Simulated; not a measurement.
# H4Se2, a composed functional: a self-consistent calculation at fixed positions

Program: an electronic-structure code (development build), plane waves with its own PAW datasets. The cell is strained, with displaced atoms. It was generated, and needn't be a real material.

## Input

Lengths are in Å, energies in eV and positions fractional. Keys for the starting density, mixing and convergence are left out.

```yaml
crystal:
  lattice:
    - [-3.084166, -0.091603, 2.987474]
    - [2.882287, -0.078954, 2.785596]
    - [0.012649, 5.754428, -0.170558]
  atoms:
    - { symbol: H, position: [0.989054, 0.493344, 0.245867] }
    - { symbol: H, position: [0.495762, 0.998327, 0.750037] }
    - { symbol: H, position: [0.008595, 0.496637, 0.749887] }
    - { symbol: H, position: [0.500503, 0.002418, 0.250897] }
    - { symbol: Se, position: [0.005058, 0.015865, 0.992009] }
    - { symbol: Se, position: [0.508915, 0.504512, 0.498461] }
kpoints:
  mp_grid: { grid: [4, 5, 3], shift: [0.0, 0.5, 0.0] }
magnetization:
  spin_polarized: false
scf:
  occupations: { method: methfessel_paxton, width: 0.0206 }
  lower_state_search: "off"
hamiltonian:
  pseudopotentials: { kind: paw }
  xc: { exchange: pbe, correlation: lda }
basis:
  ecutwfc: 420
```

## Result

- Free energy: -11073.3487 eV per cell, -1845.5581 eV per atom (its zero depends on the PAW datasets)
- Energy extrapolated to zero smearing: -11073.3487 eV per cell
- Valence electrons: 36
- k-points at the start of the run: 31
- Spin: not polarised

Electrons near each atom are the smooth valence density's integral over a sphere (radii in Å: H 0.66, Se 1.40). The spheres may overlap, only waves up to 11 Å⁻¹ are summed, and the values aren't ionic charges.

| Atom | Electrons |
|---|---|
| H 1 | 0.45 |
| H 2 | 0.45 |
| H 3 | 0.45 |
| H 4 | 0.45 |
| Se 5 | 14.52 |
| Se 6 | 14.52 |

Long-wave Fourier components of the smooth valence density, as the integral over the cell of the density times exp(-iG·r), in electrons:

| h k l | d, Å | Re | Im |
|---|---|---|---|
| 0 0 1 | 5.747 | 0.00 | 0.57 |
| 1 0 0 | 4.288 | 0.01 | 0.31 |
| 0 1 0 | 4.004 | -0.06 | -0.95 |
| 1 0 -1 | 3.513 | 23.4 | -1.74 |
| 1 0 1 | 3.365 | 23.2 | -0.32 |
| 0 1 -1 | 3.349 | 22.9 | -2.17 |
| 0 1 1 | 3.225 | 22.5 | -0.78 |
| 1 -1 0 | 2.978 | 19.1 | 0.46 |
| 1 1 0 | 2.878 | 18.6 | -2.36 |
| 0 0 2 | 2.873 | 18.7 | 1.24 |
| 1 -1 -1 | 2.645 | 0.05 | 0.55 |
| 1 -1 1 | 2.643 | -0.13 | 1.35 |
| 1 1 -1 | 2.636 | -0.08 | -0.85 |
| 1 1 1 | 2.514 | -0.06 | -0.07 |

This state isn't known to be the ground state.
